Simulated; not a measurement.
# CuS, PBE0: a self-consistent calculation at fixed positions

Program: an electronic-structure code (development build), plane waves with its own PAW datasets. The cell is a known structure type with other elements put in, at an estimated volume. It was generated, and needn't be a real material.

## Input

Lengths are in Å, energies in eV and positions fractional. Keys for the starting density, mixing and convergence are left out.

```yaml
crystal:
  lattice:
    - [0.0, 2.723622, 2.723622]
    - [2.723622, 0.0, 2.723622]
    - [2.723622, 2.723622, 0.0]
  atoms:
    - { symbol: Cu, position: [0.25, 0.25, 0.25], spin: 1.0 }
    - { symbol: S, position: [0.0, 0.0, 0.0] }
kpoints:
  mp_grid: { grid: [3, 3, 3], shift: [0, 0, 0] }
magnetization:
  spin_polarized: true
scf:
  occupations: { method: fermi_dirac }
  lower_state_search: full
hamiltonian:
  pseudopotentials: { kind: paw }
  xc: pbe0
basis:
  ecutwfc: 420
```

## Result

The hybrid ran on the mesh above. Its free energy and density were then corrected to a 6×6×6 mesh, by adding the change that a PBE run showed between the two meshes.

- Free energy: -7527.0094 eV per cell, -3763.5047 eV per atom (its zero depends on the PAW datasets)
- Valence electrons: 25
- Spin: collinear
- Total spin moment of the cell: about -0.4 μB

Electrons near each atom are the smooth valence density's integral over a sphere (radii in Å: Cu 1.40, S 1.32). The spheres may overlap, only waves up to 11 Å⁻¹ are summed, and the values aren't ionic charges. The spin moments are the program's own, from other spheres that don't overlap.

| Atom | Electrons | Spin moment, μB |
|---|---|---|
| Cu 1 | 18.49 | -0.15 |
| S 2 | 5.26 | -0.20 |

Long-wave Fourier components of the smooth valence density, as its integral over the cell times exp(-iG·r), in electrons:

| h k l | d, Å | Re | Im |
|---|---|---|---|
| 0 0 1 | 3.145 | 2.79 | -14.8 |
| 0 1 0 | 3.145 | 2.77 | -14.8 |
| 1 0 0 | 3.145 | 2.77 | -14.8 |
| 1 1 1 | 3.145 | 2.78 | 14.8 |
| 0 1 1 | 2.724 | -11.8 | 0.00 |
| 1 0 1 | 2.724 | -11.8 | 0.00 |
| 1 1 0 | 2.724 | -11.8 | -0.01 |
| 0 1 -1 | 1.926 | 11.7 | 0.01 |
| 1 0 -1 | 1.926 | 11.7 | 0.01 |
| 1 1 2 | 1.926 | 11.8 | 0.00 |
| 1 2 1 | 1.926 | 11.7 | 0.00 |
| 1 -1 0 | 1.926 | 11.7 | 0.00 |
| 2 1 1 | 1.926 | 11.7 | 0.00 |
| 0 1 2 | 1.642 | 0.17 | 9.56 |

This state isn't known to be the ground state.
